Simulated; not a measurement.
# H8Na2Ga2, BLYP: a self-consistent calculation at fixed positions

Program: an electronic-structure code (development build), plane waves with its own PAW datasets. The cell is strained, with displaced atoms. It was generated, and needn't be a real material.

## Input

Lengths are in Å, energies in eV and positions fractional. Keys for the starting density, mixing and convergence are left out.

```yaml
crystal:
  lattice:
    - [3.596694, 3.290479, -0.052188]
    - [3.644707, -3.342704, -0.018156]
    - [0.070561, 0.037131, -7.031864]
  atoms:
    - { symbol: H, position: [0.202144, 0.223897, 0.755964] }
    - { symbol: H, position: [0.846763, 0.786679, 0.236911] }
    - { symbol: H, position: [0.222417, 0.158723, 0.258011] }
    - { symbol: H, position: [0.813513, 0.822844, 0.738813] }
    - { symbol: H, position: [0.694174, 0.309646, 0.575881] }
    - { symbol: H, position: [0.30573, 0.691545, 0.086093] }
    - { symbol: H, position: [0.314532, 0.68782, 0.431751] }
    - { symbol: H, position: [0.701095, 0.306883, 0.930318] }
    - { symbol: Na, position: [0.357402, 0.6749, 0.756032] }
    - { symbol: Na, position: [0.641877, 0.332763, 0.266805] }
    - { symbol: Ga, position: [0.844211, 0.167504, 0.737107] }
    - { symbol: Ga, position: [0.170879, 0.864877, 0.245714] }
kpoints:
  mp_grid: { grid: [4, 4, 3], shift: [0.5, 0.0, 0.5] }
magnetization:
  spin_polarized: false
scf:
  occupations: { method: fermi_dirac }
  lower_state_search: "off"
hamiltonian:
  pseudopotentials: { kind: paw }
  xc: blyp
basis:
  ecutwfc: 420
```

## Result

- Free energy: -10692.8467 eV per cell, -891.0706 eV per atom (its zero depends on the PAW datasets)
- Energy extrapolated to zero smearing: -10692.8467 eV per cell
- Valence electrons: 52
- k-points at the start of the run: 24
- Spin: not polarised

Electrons near each atom are the smooth valence density's integral over a sphere (radii in Å: H 0.66, Na 1.40, Ga 1.40). The spheres may overlap, only waves up to 11 Å⁻¹ are summed, and the values aren't ionic charges.

| Atom | Electrons |
|---|---|
| H 1 | 0.64 |
| H 2 | 0.67 |
| H 3 | 0.73 |
| H 4 | 0.65 |
| H 5 | 0.74 |
| H 6 | 0.73 |
| H 7 | 0.68 |
| H 8 | 0.68 |
| Na 9 | 8.18 |
| Na 10 | 8.17 |
| Ga 11 | 12.35 |
| Ga 12 | 12.56 |

Long-wave Fourier components of the smooth valence density, as the integral over the cell of the density times exp(-iG·r), in electrons:

| h k l | d, Å | Re | Im |
|---|---|---|---|
| 0 0 1 | 7.031 | -1.23 | -0.03 |
| 0 1 0 | 4.926 | 5.36 | -1.02 |
| 1 0 0 | 4.855 | 1.81 | -0.74 |
| 0 1 1 | 4.045 | 5.70 | 0.23 |
| 1 0 1 | 4.035 | -7.82 | -0.83 |
| 0 1 -1 | 4.024 | -5.59 | 3.34 |
| 1 0 -1 | 3.956 | 7.91 | -2.48 |
| 1 1 0 | 3.620 | 34.4 | -2.96 |
| 0 0 2 | 3.515 | -34.5 | -0.34 |
| 1 -1 0 | 3.316 | -12.2 | -0.90 |
| 1 1 1 | 3.245 | -0.10 | -0.14 |
| 1 1 -1 | 3.193 | -1.90 | -0.15 |
| 1 -1 1 | 3.012 | -28.3 | -1.17 |
| 1 -1 -1 | 2.987 | 28.9 | 1.07 |

This state isn't known to be the ground state.
